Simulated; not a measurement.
# CoSc3C4, a composed functional: a self-consistent calculation at fixed positions

Program: an electronic-structure code (development build), plane waves with its own PAW datasets. The cell is strained, with displaced atoms. It was generated, and needn't be a real material.

## Input

Lengths are in Å, energies in eV and positions fractional. Keys for the starting density, mixing and convergence are left out.

```yaml
crystal:
  lattice:
    - [0.102345, 4.427474, 0.143799]
    - [3.1965, 0.079454, -0.054993]
    - [1.74655, 2.056294, -6.17599]
  atoms:
    - { symbol: Co, position: [0.997762, 0.51293, 0.998459] }
    - { symbol: Sc, position: [0.501244, 0.001112, 0.987809] }
    - { symbol: Sc, position: [0.792487, 0.785941, 0.387501] }
    - { symbol: Sc, position: [0.164516, 0.200077, 0.622143] }
    - { symbol: C, position: [0.454541, 0.634964, 0.743567] }
    - { symbol: C, position: [0.800849, 0.616177, 0.746619] }
    - { symbol: C, position: [0.536713, 0.386292, 0.252718] }
    - { symbol: C, position: [0.209856, 0.36833, 0.258438] }
kpoints:
  mp_grid: { grid: [3, 4, 2], shift: [0, 0, 0] }
magnetization:
  spin_polarized: false
scf:
  occupations: { method: fermi_dirac }
hamiltonian:
  pseudopotentials: { kind: paw }
  xc:
    exchange: pbe
    correlation: pbe
    exx: { coeff: 0.429, omega: 0.11 }
basis:
  ecutwfc: 420
```

## Result

The hybrid ran on the mesh above. Its free energy and density were then corrected to a 4×6×3 mesh, by adding the change that a PBE run showed between the two meshes.

- Free energy: -12537.9921 eV per cell, -1567.2490 eV per atom (its zero depends on the PAW datasets)
- Valence electrons: 66
- k-points at the start of the run: 14
- Spin: not polarised

Electrons near each atom are the smooth valence density's integral over a sphere (radii in Å: Co 1.39, Sc 1.40, C 1.06). The spheres may overlap, only waves up to 11 Å⁻¹ are summed, and the values aren't ionic charges.

| Atom | Electrons |
|---|---|
| Co 1 | 17.13 |
| Sc 2 | 9.94 |
| Sc 3 | 9.79 |
| Sc 4 | 9.92 |
| C 5 | 4.06 |
| C 6 | 4.11 |
| C 7 | 4.17 |
| C 8 | 4.11 |

Long-wave Fourier components of the smooth valence density, as its integral over the cell times exp(-iG·r), in electrons:

| h k l | d, Å | Re | Im |
|---|---|---|---|
| 0 0 1 | 6.208 | 10.8 | 1.39 |
| 1 0 0 | 4.250 | 8.55 | 0.90 |
| 1 0 1 | 4.078 | 7.63 | 0.70 |
| 1 0 -1 | 3.123 | -1.68 | -1.42 |
| 0 1 1 | 3.118 | -7.17 | 1.60 |
| 0 0 2 | 3.104 | 10.7 | 1.16 |
| 0 1 0 | 3.066 | -9.80 | 1.16 |
| 1 0 2 | 2.926 | -0.97 | -1.05 |
| 1 1 1 | 2.650 | -2.22 | 1.91 |
| 0 1 2 | 2.572 | -10.2 | 1.62 |
| 1 -1 0 | 2.529 | -2.46 | -0.10 |
| 0 1 -1 | 2.486 | -9.35 | -0.14 |
| 1 1 0 | 2.446 | -24.4 | -0.80 |
| 1 1 2 | 2.429 | -23.5 | -0.99 |

This state isn't known to be the ground state.
